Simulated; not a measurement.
# ReBr6Rh2, r2SCAN: a self-consistent calculation at fixed positions

Program: an electronic-structure code (development build), plane waves with its own PAW datasets. The cell is a known structure type with other elements put in, at an estimated volume. It was generated, and needn't be a real material.

## Input

Lengths are in Å, energies in eV and positions fractional. Keys for the starting density, mixing and convergence are left out.

```yaml
crystal:
  lattice:
    - [0.0, 4.91033322, 4.91033322]
    - [4.91033322, 0.0, 4.91033322]
    - [4.91033322, 4.91033322, 0.0]
  atoms:
    - { symbol: Re, position: [0.0, 0.0, 0.0], spin: 2.0 }
    - { symbol: Br, position: [0.761, 0.239, 0.239] }
    - { symbol: Br, position: [0.239, 0.761, 0.239] }
    - { symbol: Br, position: [0.239, 0.761, 0.761] }
    - { symbol: Br, position: [0.761, 0.239, 0.761] }
    - { symbol: Br, position: [0.239, 0.239, 0.761] }
    - { symbol: Br, position: [0.761, 0.761, 0.239] }
    - { symbol: Rh, position: [0.25, 0.25, 0.25], spin: 1.0 }
    - { symbol: Rh, position: [0.75, 0.75, 0.75], spin: 1.0 }
kpoints:
  mp_grid: { grid: [3, 3, 3], shift: [0.0, 0.0, 0.0] }
magnetization:
  spin_polarized: true
  magnetic_field: 263.13
scf:
  occupations: { method: fermi_dirac, width: 0.0191 }
hamiltonian:
  pseudopotentials: { kind: paw }
  xc: r2scan
basis:
  ecutwfc: 500
```

## Result

- Free energy: -40464.8676 eV per cell, -4496.0964 eV per atom (its zero depends on the PAW datasets)
- Energy extrapolated to zero smearing: -40464.8676 eV per cell
- Valence electrons: 91
- k-points at the start of the run: 14 (the crystal's symmetry wasn't imposed)
- Spin: collinear
- Total spin moment of the cell: about 7.0 μB

Electrons near each atom are the smooth valence density's integral over a sphere (radii in Å: Re 1.40, Br 1.40, Rh 1.40). The spheres may overlap, only waves up to 11 Å⁻¹ are summed, and the values aren't ionic charges. The spin moments are the program's own, from other spheres that don't overlap.

| Atom | Electrons | Spin moment, μB |
|---|---|---|
| Re 1 | 14.14 | 1.62 |
| Br 2 | 6.26 | 0.06 |
| Br 3 | 6.26 | 0.06 |
| Br 4 | 6.26 | 0.06 |
| Br 5 | 6.26 | 0.06 |
| Br 6 | 6.26 | 0.06 |
| Br 7 | 6.26 | 0.06 |
| Rh 8 | 15.48 | 1.95 |
| Rh 9 | 15.48 | 1.95 |

Long-wave Fourier components of the smooth valence density, as its integral over the cell times exp(-iG·r), in electrons:

| h k l | d, Å | Re | Im |
|---|---|---|---|
| 0 0 1 | 5.670 | 14.6 | 0.00 |
| 0 1 0 | 5.670 | 14.6 | 0.00 |
| 1 0 0 | 5.670 | 14.6 | 0.00 |
| 1 1 1 | 5.670 | 14.6 | 0.00 |
| 0 1 1 | 4.910 | -6.15 | 0.00 |
| 1 0 1 | 4.910 | -6.15 | 0.00 |
| 1 1 0 | 4.910 | -6.15 | 0.00 |
| 0 1 -1 | 3.472 | 25.8 | 0.00 |
| 1 0 -1 | 3.472 | 25.8 | 0.00 |
| 1 1 2 | 3.472 | 25.8 | 0.00 |
| 1 2 1 | 3.472 | 25.8 | 0.00 |
| 1 -1 0 | 3.472 | 25.8 | 0.00 |
| 2 1 1 | 3.472 | 25.8 | 0.00 |
| 0 1 2 | 2.961 | 7.72 | 0.00 |

This state isn't known to be the ground state.
